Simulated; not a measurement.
# ScHo, PBE: a self-consistent calculation at fixed positions

Program: an electronic-structure code (development build), plane waves with its own PAW datasets. The cell is a crystal's, with a point defect. It was generated, and needn't be a real material.

## Input

Lengths are in Å, energies in eV and positions fractional. Keys for the starting density, mixing and convergence are left out.

```yaml
crystal:
  lattice:
    - [3.659277, -0.000125, -0.000637]
    - [-0.000125, 3.658614, -0.000525]
    - [-0.000637, -0.000525, 3.65501]
  atoms:
    - { symbol: Sc, position: [0.534649, 0.503187, 0.508139] }
    - { symbol: Ho, position: [0.032817, 0.96499, 0.999143] }
kpoints:
  mp_grid: { grid: [5, 5, 5], shift: [0.0, 0.0, 0.0] }
magnetization:
  spin_polarized: false
scf:
  occupations: { method: fermi_dirac }
  lower_state_search: "off"
hamiltonian:
  pseudopotentials: { kind: paw }
  xc: pbe
basis:
  ecutwfc: 420
```

## Result

- Free energy: -13452.5981 eV per cell, -6726.2990 eV per atom (its zero depends on the PAW datasets)
- Energy extrapolated to zero smearing: -13452.2869 eV per cell
- Valence electrons: 32
- k-points at the start of the run: 63
- Spin: not polarised

Electrons near each atom are the smooth valence density's integral over a sphere (radii in Å: Sc 1.40, Ho 1.40). The spheres may overlap, only waves up to 11 Å⁻¹ are summed, and the values aren't ionic charges.

| Atom | Electrons |
|---|---|
| Sc 1 | 9.58 |
| Ho 2 | 19.10 |

Long-wave Fourier components of the smooth valence density, as its integral over the cell times exp(-iG·r), in electrons:

| h k l | d, Å | Re | Im |
|---|---|---|---|
| 1 0 0 | 3.659 | 7.81 | -1.55 |
| 0 1 0 | 3.659 | 7.59 | 3.49 |
| 0 0 1 | 3.655 | 7.97 | 0.46 |
| 1 -1 0 | 2.587 | 16.4 | -6.10 |
| 1 1 0 | 2.587 | 17.5 | -1.11 |
| 1 0 -1 | 2.586 | 17.3 | -3.46 |
| 0 1 -1 | 2.586 | 17.3 | 2.76 |
| 1 0 1 | 2.586 | 17.2 | -3.87 |
| 0 1 1 | 2.585 | 17.3 | 2.33 |
| 1 1 -1 | 2.112 | 5.76 | 0.90 |
| 1 -1 -1 | 2.112 | 4.81 | -3.57 |
| 1 -1 1 | 2.112 | 4.95 | -3.03 |
| 1 1 1 | 2.111 | 5.87 | 1.44 |
| 2 0 0 | 1.830 | 11.1 | -4.94 |

This state isn't known to be the ground state.
